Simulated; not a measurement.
# HgCl2, r2SCAN: a self-consistent calculation at fixed positions

Program: an electronic-structure code (development build), plane waves with its own PAW datasets. The cell is a known structure type with other elements put in, at an estimated volume, with no exact symmetry. It was generated, and needn't be a real material.

## Input

Lengths are in Å, energies in eV and positions fractional. Keys for the starting density, mixing and convergence are left out.

```yaml
crystal:
  lattice:
    - [3.84700681, -0.09873636, 0.07050497]
    - [-2.00901114, 3.44854706, -0.0885655]
    - [0.16929734, -2.36416222, 6.36857636]
  atoms:
    - { symbol: Hg, position: [0.931352, 0.962026, 0.009412] }
    - { symbol: Cl, position: [0.199515, 0.435891, 0.690405] }
    - { symbol: Cl, position: [0.660761, 0.473588, 0.274339] }
kpoints:
  mp_grid: { grid: [6, 6, 3], shift: [0.5, 0.0, 0.0] }
magnetization:
  spin_polarized: false
scf:
  occupations: { method: fermi_dirac, width: 0.0467 }
  lower_state_search: "off"
hamiltonian:
  pseudopotentials: { kind: paw }
  xc: r2scan
basis:
  ecutwfc: 500
```

## Result

- Free energy: -15996.4349 eV per cell, -5332.1450 eV per atom (its zero depends on the PAW datasets)
- Energy extrapolated to zero smearing: -15996.4349 eV per cell
- Valence electrons: 34
- k-points at the start of the run: 54
- Spin: not polarised

Electrons near each atom are the smooth valence density's integral over a sphere (radii in Å: Hg 1.40, Cl 1.28). The spheres may overlap, only waves up to 11 Å⁻¹ are summed, and the values aren't ionic charges.

| Atom | Electrons |
|---|---|
| Hg 1 | 18.25 |
| Cl 2 | 6.06 |
| Cl 3 | 6.09 |

Long-wave Fourier components of the smooth valence density, as the integral over the cell of the density times exp(-iG·r), in electrons:

| h k l | d, Å | Re | Im |
|---|---|---|---|
| 0 0 1 | 6.328 | 14.4 | -1.32 |
| 0 1 -1 | 3.359 | 14.1 | 4.17 |
| 1 -1 0 | 3.337 | 15.1 | 2.88 |
| 1 -1 1 | 3.264 | 5.69 | -0.27 |
| 1 0 0 | 3.235 | 11.1 | 5.10 |
| 0 1 0 | 3.167 | 5.53 | 0.99 |
| 0 0 2 | 3.164 | 6.51 | -3.01 |
| 1 0 -1 | 3.081 | 4.91 | 3.86 |
| 0 1 -2 | 2.801 | 16.8 | 4.49 |
| 1 -1 -1 | 2.715 | 16.3 | 3.09 |
| 1 0 1 | 2.715 | 15.7 | 7.24 |
| 1 -1 2 | 2.600 | 12.3 | 1.34 |
| 0 1 1 | 2.494 | 12.0 | 2.55 |
| 1 0 -2 | 2.461 | 11.6 | 6.02 |

This state isn't known to be the ground state.
